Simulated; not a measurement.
# Ga2Zn2Na4, a composed functional: a self-consistent calculation at fixed positions

Program: an electronic-structure code (development build), plane waves with its own PAW datasets. The cell is a known structure type with other elements put in, then strained and with its atoms displaced. It was generated, and needn't be a real material.

## Input

Lengths are in Å, energies in eV and positions fractional. Keys for the starting density, mixing and convergence are left out.

```yaml
crystal:
  lattice:
    - [4.727018, 3.800149, -0.188337]
    - [4.62625, -3.67531, -0.049434]
    - [0.142271, 0.102967, -5.320654]
  atoms:
    - { symbol: Ga, position: [0.791729, 0.230899, 0.762881] }
    - { symbol: Ga, position: [0.195344, 0.724442, 0.219815] }
    - { symbol: Zn, position: [0.469197, 0.507072, 0.983807] }
    - { symbol: Zn, position: [0.486375, 0.510904, 0.470422] }
    - { symbol: Na, position: [0.263186, 0.070985, 0.729254] }
    - { symbol: Na, position: [0.684659, 0.985288, 0.262049] }
    - { symbol: Na, position: [0.003787, 0.337208, 0.27813] }
    - { symbol: Na, position: [0.982987, 0.661495, 0.76896] }
kpoints:
  mp_grid: { grid: [3, 3, 4], shift: [0.5, 0.0, 0.5] }
magnetization:
  spin_polarized: false
scf:
  occupations: { method: fermi_dirac, width: 0.0373 }
  lower_state_search: "off"
hamiltonian:
  pseudopotentials: { kind: paw }
  xc: { exchange: { rpbe: 0.38, b88: 0.62 }, correlation: pbesol }
basis:
  ecutwfc: 420
```

## Result

- Free energy: -20219.9651 eV per cell, -2527.4956 eV per atom (its zero depends on the PAW datasets)
- Energy extrapolated to zero smearing: -20219.9561 eV per cell
- Valence electrons: 86
- k-points at the start of the run: 18
- Spin: not polarised

Electrons near each atom are the smooth valence density's integral over a sphere (radii in Å: Ga 1.40, Zn 1.40, Na 1.40). The spheres may overlap, only waves up to 11 Å⁻¹ are summed, and the values aren't ionic charges.

| Atom | Electrons |
|---|---|
| Ga 1 | 11.95 |
| Ga 2 | 12.17 |
| Zn 3 | 11.41 |
| Zn 4 | 11.23 |
| Na 5 | 8.25 |
| Na 6 | 8.26 |
| Na 7 | 8.32 |
| Na 8 | 8.33 |

Long-wave Fourier components of the smooth valence density, as its integral over the cell times exp(-iG·r), in electrons:

| h k l | d, Å | Re | Im |
|---|---|---|---|
| 1 0 0 | 5.907 | -2.10 | -2.68 |
| 0 1 0 | 5.763 | -15.1 | -1.60 |
| 0 0 1 | 5.313 | 1.13 | -0.69 |
| 1 1 0 | 4.671 | 24.4 | 5.17 |
| 1 0 1 | 4.077 | -5.95 | 0.88 |
| 0 1 1 | 3.912 | 10.3 | 5.93 |
| 0 1 -1 | 3.900 | -13.4 | 0.21 |
| 1 0 -1 | 3.834 | 7.22 | -3.89 |
| 1 -1 0 | 3.735 | -7.44 | 5.48 |
| 1 1 1 | 3.601 | 10.2 | 3.84 |
| 1 1 -1 | 3.422 | -3.54 | 4.21 |
| 1 -1 1 | 3.110 | 17.0 | 3.84 |
| 1 -1 -1 | 3.004 | -21.5 | -5.21 |
| 2 0 0 | 2.954 | 3.37 | 0.74 |

This state isn't known to be the ground state.
